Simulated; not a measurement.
# Zn3Se3, a composed functional: a self-consistent calculation at fixed positions

Program: an electronic-structure code (development build), plane waves with its own PAW datasets. The cell is a known structure type with other elements put in, then strained and with its atoms displaced. It was generated, and needn't be a real material.

## Input

Lengths are in Å, energies in eV and positions fractional. Keys for the starting density, mixing and convergence are left out.

```yaml
crystal:
  lattice:
    - [3.833958, 0.003587, -0.001839]
    - [-1.913872, 3.315692, 0.002251]
    - [-0.004217, 0.003527, 8.780962]
  atoms:
    - { symbol: Zn, position: [0.35097, 0.988207, 0.343049] }
    - { symbol: Zn, position: [0.015921, 0.353384, 0.658718] }
    - { symbol: Zn, position: [0.681381, 0.638188, 0.001207] }
    - { symbol: Se, position: [0.177047, 0.985855, 0.824065] }
    - { symbol: Se, position: [0.98452, 0.19163, 0.164457] }
    - { symbol: Se, position: [0.795542, 0.801114, 0.497381] }
kpoints:
  mp_grid: { grid: [5, 5, 2], shift: [0.0, 0.0, 0.5] }
magnetization:
  spin_polarized: false
scf:
  occupations: { method: fermi_dirac }
  lower_state_search: "off"
hamiltonian:
  pseudopotentials: { kind: paw }
  xc: { exchange: r2scan, correlation: pbe }
basis:
  ecutwfc: 500
```

## Result

- Free energy: -26410.5562 eV per cell, -4401.7594 eV per atom (its zero depends on the PAW datasets)
- Energy extrapolated to zero smearing: -26410.5559 eV per cell
- Valence electrons: 84
- k-points at the start of the run: 25
- Spin: not polarised

Electrons near each atom are the smooth valence density's integral over a sphere (radii in Å: Zn 1.40, Se 1.40). The spheres may overlap, only waves up to 11 Å⁻¹ are summed, and the values aren't ionic charges.

| Atom | Electrons |
|---|---|
| Zn 1 | 11.31 |
| Zn 2 | 11.37 |
| Zn 3 | 11.31 |
| Se 4 | 15.33 |
| Se 5 | 15.25 |
| Se 6 | 15.36 |

Long-wave Fourier components of the smooth valence density, as its integral over the cell times exp(-iG·r), in electrons:

| h k l | d, Å | Re | Im |
|---|---|---|---|
| 0 0 1 | 8.781 | -1.64 | 0.26 |
| 0 0 2 | 4.391 | 0.95 | -0.64 |
| 1 0 0 | 3.322 | 19.9 | 1.91 |
| 0 1 0 | 3.317 | 17.3 | 1.58 |
| 1 -1 0 | 3.317 | 17.1 | -0.76 |
| 1 0 -1 | 3.108 | -5.74 | -8.85 |
| 1 0 1 | 3.107 | 4.48 | 3.60 |
| 0 1 1 | 3.104 | -7.27 | -10.6 |
| 1 -1 -1 | 3.104 | -1.13 | -3.93 |
| 0 1 -1 | 3.103 | -0.53 | -0.67 |
| 1 -1 1 | 3.102 | 12.9 | -0.54 |
| 0 0 3 | 2.927 | -7.46 | -3.33 |
| 1 0 -2 | 2.650 | -22.1 | 40.8 |
| 1 0 2 | 2.649 | 3.73 | 7.97 |

This state isn't known to be the ground state.
